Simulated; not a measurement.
# SiCs2F6, r2SCAN: a self-consistent calculation at fixed positions

Program: an electronic-structure code (development build), plane waves with its own PAW datasets. The cell is a crystal's, with a point defect. It was generated, and needn't be a real material. It carries a charge of +2 e.

## Input

Lengths are in Å, energies in eV and positions fractional. Keys for the starting density, mixing and convergence are left out.

```yaml
crystal:
  lattice:
    - [-0.025016, 4.323361, 4.460405]
    - [4.56594, -0.063985, 4.499374]
    - [4.69545, 4.49184, -0.193495]
  atoms:
    - { symbol: Si, position: [0.009189, 0.992012, 0.995382] }
    - { symbol: Cs, position: [0.236362, 0.223008, 0.254213] }
    - { symbol: Cs, position: [0.737943, 0.73458, 0.75706] }
    - { symbol: F, position: [0.779731, 0.191103, 0.222409] }
    - { symbol: F, position: [0.209893, 0.804206, 0.189525] }
    - { symbol: F, position: [0.238493, 0.785556, 0.757581] }
    - { symbol: F, position: [0.803983, 0.235643, 0.76921] }
    - { symbol: F, position: [0.205608, 0.198798, 0.791678] }
    - { symbol: F, position: [0.800058, 0.792052, 0.189486] }
kpoints:
  mp_grid: { grid: [4, 4, 4], shift: [0.5, 0.0, 0.0] }
magnetization:
  spin_polarized: false
scf:
  occupations: { method: fermi_dirac }
  lower_state_search: "off"
hamiltonian:
  pseudopotentials: { kind: paw }
  xc: r2scan
total_charge: 2
basis:
  ecutwfc: 500
```

## Result

- Free energy: -16877.9222 eV per cell, -1875.3247 eV per atom (its zero depends on the PAW datasets)
- Energy extrapolated to zero smearing: -16877.6855 eV per cell
- Valence electrons: 62
- k-points at the start of the run: 32
- Spin: not polarised

Electrons near each atom are the smooth valence density's integral over a sphere (radii in Å: Si 1.40, Cs 1.40, F 0.96). The spheres may overlap, only waves up to 11 Å⁻¹ are summed, and the values aren't ionic charges.

| Atom | Electrons |
|---|---|
| Si 1 | 4.27 |
| Cs 2 | 6.58 |
| Cs 3 | 6.57 |
| F 4 | 6.51 |
| F 5 | 6.65 |
| F 6 | 6.49 |
| F 7 | 6.53 |
| F 8 | 6.58 |
| F 9 | 6.57 |

Long-wave Fourier components of the smooth valence density, as the integral over the cell of the density times exp(-iG·r), in electrons:

| h k l | d, Å | Re | Im |
|---|---|---|---|
| 0 0 1 | 5.444 | 11.0 | 0.76 |
| 0 1 0 | 5.246 | 12.7 | 0.21 |
| 1 0 0 | 5.177 | 11.3 | -0.47 |
| 1 1 1 | 5.144 | 12.5 | 0.24 |
| 0 1 1 | 4.640 | 4.82 | -1.32 |
| 1 1 0 | 4.570 | 5.67 | -4.30 |
| 1 0 1 | 4.434 | 5.66 | -0.88 |
| 1 0 -1 | 3.311 | -0.87 | 0.83 |
| 0 1 -1 | 3.267 | -0.08 | 4.15 |
| 1 1 2 | 3.241 | -0.72 | 0.11 |
| 1 2 1 | 3.204 | -0.34 | -2.05 |
| 1 -1 0 | 3.172 | -1.04 | -0.46 |
| 2 1 1 | 3.104 | -0.31 | 2.04 |
| 0 1 2 | 2.840 | 1.72 | -0.13 |

This state isn't known to be the ground state.
